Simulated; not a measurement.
# Se4In2Zn, a composed functional: a self-consistent calculation at fixed positions

Program: an electronic-structure code (development build), plane waves with its own PAW datasets. The cell matches entry 1537376 of the Crystallography Open Database, at 1.012 times its volume per atom.

## Input

Lengths are in Å, energies in eV and positions fractional. Keys for the starting density, mixing and convergence are left out.

```yaml
crystal:
  lattice:
    - [0.0, 5.733453, 0.0]
    - [5.733453, 0.0, 0.0]
    - [2.866726, 2.866726, -5.732449]
  atoms:
    - { symbol: Se, position: [0.35, 0.39, 0.74] }
    - { symbol: Se, position: [0.61, 0.09, 0.26] }
    - { symbol: Se, position: [0.91, 0.87, 0.74] }
    - { symbol: Se, position: [0.13, 0.65, 0.26] }
    - { symbol: In, position: [0.75, 0.25, 0.5] }
    - { symbol: Zn, position: [0.0, 0.0, 0.0] }
    - { symbol: In, position: [0.5, 0.5, 0.0] }
kpoints:
  mp_grid: { grid: [2, 2, 2], shift: [0, 0, 0] }
magnetization:
  spin_polarized: false
scf:
  occupations: { method: fermi_dirac }
hamiltonian:
  pseudopotentials: { kind: paw }
  xc:
    exchange: pbe
    correlation: pbe
    exx: { coeff: 0.445, omega: 0.193 }
basis:
  ecutwfc: 420
```

## Result

The hybrid ran on the mesh above. Its free energy and density were then corrected to a 4×4×3 mesh, by adding the change that a PBE run showed between the two meshes.

- Free energy: -36421.1137 eV per cell, -5203.0162 eV per atom (its zero depends on the PAW datasets)
- Valence electrons: 102
- k-points at the start of the run: 4
- Spin: not polarised

Electrons near each atom are the smooth valence density's integral over a sphere (radii in Å: Se 1.40, In 1.40, Zn 1.40). The spheres may overlap, only waves up to 11 Å⁻¹ are summed, and the values aren't ionic charges.

| Atom | Electrons |
|---|---|
| Se 1 | 15.08 |
| Se 2 | 15.08 |
| Se 3 | 15.08 |
| Se 4 | 15.08 |
| In 5 | 11.48 |
| Zn 6 | 11.28 |
| In 7 | 11.45 |

Long-wave Fourier components of the smooth valence density, as its integral over the cell times exp(-iG·r), in electrons:

| h k l | d, Å | Re | Im |
|---|---|---|---|
| 0 0 1 | 5.732 | 7.02 | 0.00 |
| 0 1 0 | 5.128 | 2.36 | -5.24 |
| 0 1 1 | 5.128 | 2.36 | 5.24 |
| 1 0 0 | 5.128 | 2.36 | 5.24 |
| 1 0 1 | 5.128 | 2.36 | -5.24 |
| 1 1 1 | 4.054 | 8.89 | 0.00 |
| 1 -1 0 | 4.054 | 8.89 | 0.00 |
| 1 1 0 | 3.310 | 25.2 | 45.4 |
| 1 1 2 | 3.310 | 25.2 | -45.4 |
| 1 -1 1 | 3.310 | 25.2 | 45.4 |
| 1 -1 -1 | 3.310 | 25.2 | -45.4 |
| 0 1 2 | 3.180 | -1.33 | -11.3 |
| 0 1 -1 | 3.180 | -1.33 | 11.3 |
| 1 0 2 | 3.180 | -1.33 | 11.3 |

This state isn't known to be the ground state.
